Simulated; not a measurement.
# Li4Ag2Sn2CsHgF3, r2SCAN: a self-consistent calculation at fixed positions

Program: an electronic-structure code (development build), plane waves with its own PAW datasets. The cell is a stack of two films. It was generated, and needn't be a real material.

## Input

Lengths are in Å, energies in eV and positions fractional. Keys for the starting density, mixing and convergence are left out.

```yaml
crystal:
  lattice:
    - [6.611804, -0.025428, -0.059766]
    - [-0.01798, 4.656374, 0.025185]
    - [-0.081345, 0.048476, 9.043282]
  atoms:
    - { symbol: Li, position: [0.649665, 0.040384, 0.130371] }
    - { symbol: Li, position: [0.114617, 0.503583, 0.376933] }
    - { symbol: Ag, position: [0.854875, 0.47828, 0.133093] }
    - { symbol: Ag, position: [0.378905, 0.973879, 0.381289] }
    - { symbol: Li, position: [0.364132, 0.419526, 0.126106] }
    - { symbol: Li, position: [0.859376, 0.922226, 0.399469] }
    - { symbol: Sn, position: [0.127219, 0.908271, 0.134078] }
    - { symbol: Sn, position: [0.622769, 0.424021, 0.381542] }
    - { symbol: Cs, position: [0.111098, 0.658706, 0.679781] }
    - { symbol: Hg, position: [0.603438, 0.186534, 0.694382] }
    - { symbol: F, position: [0.574977, 0.689018, 0.678568] }
    - { symbol: F, position: [0.832278, 0.166277, 0.84571] }
    - { symbol: F, position: [0.340542, 0.110647, 0.87219] }
kpoints:
  mp_grid: { grid: [3, 4, 2], shift: [0.5, 0.0, 0.5] }
magnetization:
  spin_polarized: false
scf:
  occupations: { method: fermi_dirac }
  lower_state_search: "off"
hamiltonian:
  pseudopotentials: { kind: paw }
  xc: r2scan
basis:
  ecutwfc: 500
```

## Result

- Free energy: -50049.7916 eV per cell, -3849.9840 eV per atom (its zero depends on the PAW datasets)
- Energy extrapolated to zero smearing: -50049.7396 eV per cell
- Valence electrons: 128
- k-points at the start of the run: 12
- Spin: not polarised

Electrons near each atom are the smooth valence density's integral over a sphere (radii in Å: Li 1.40, Ag 1.40, Sn 1.40, Cs 1.40, Hg 1.40, F 0.96). The spheres may overlap, only waves up to 11 Å⁻¹ are summed, and the values aren't ionic charges.

| Atom | Electrons |
|---|---|
| Li 1 | 2.61 |
| Li 2 | 2.65 |
| Ag 3 | 18.08 |
| Ag 4 | 18.10 |
| Li 5 | 2.57 |
| Li 6 | 2.62 |
| Sn 7 | 12.21 |
| Sn 8 | 12.30 |
| Cs 9 | 6.67 |
| Hg 10 | 18.53 |
| F 11 | 6.67 |
| F 12 | 6.71 |
| F 13 | 6.65 |

Long-wave Fourier components of the smooth valence density, as its integral over the cell times exp(-iG·r), in electrons:

| h k l | d, Å | Re | Im |
|---|---|---|---|
| 0 0 1 | 9.042 | -6.51 | -10.2 |
| 1 0 0 | 6.611 | -17.1 | 11.6 |
| 1 0 -1 | 5.383 | 35.3 | 15.1 |
| 1 0 1 | 5.292 | 18.9 | -11.9 |
| 0 1 0 | 4.656 | 8.44 | -13.2 |
| 0 0 2 | 4.521 | -22.5 | -6.76 |
| 0 1 1 | 4.158 | 9.07 | 4.89 |
| 0 1 -1 | 4.122 | -15.6 | -11.4 |
| 1 -1 0 | 3.820 | -31.5 | -38.6 |
| 1 1 0 | 3.793 | 5.17 | -11.4 |
| 1 0 -2 | 3.763 | -7.05 | 10.1 |
| 1 0 2 | 3.701 | 20.3 | -27.2 |
| 1 -1 -1 | 3.543 | 22.1 | 0.52 |
| 1 1 -1 | 3.500 | 24.3 | -7.41 |

This state isn't known to be the ground state.
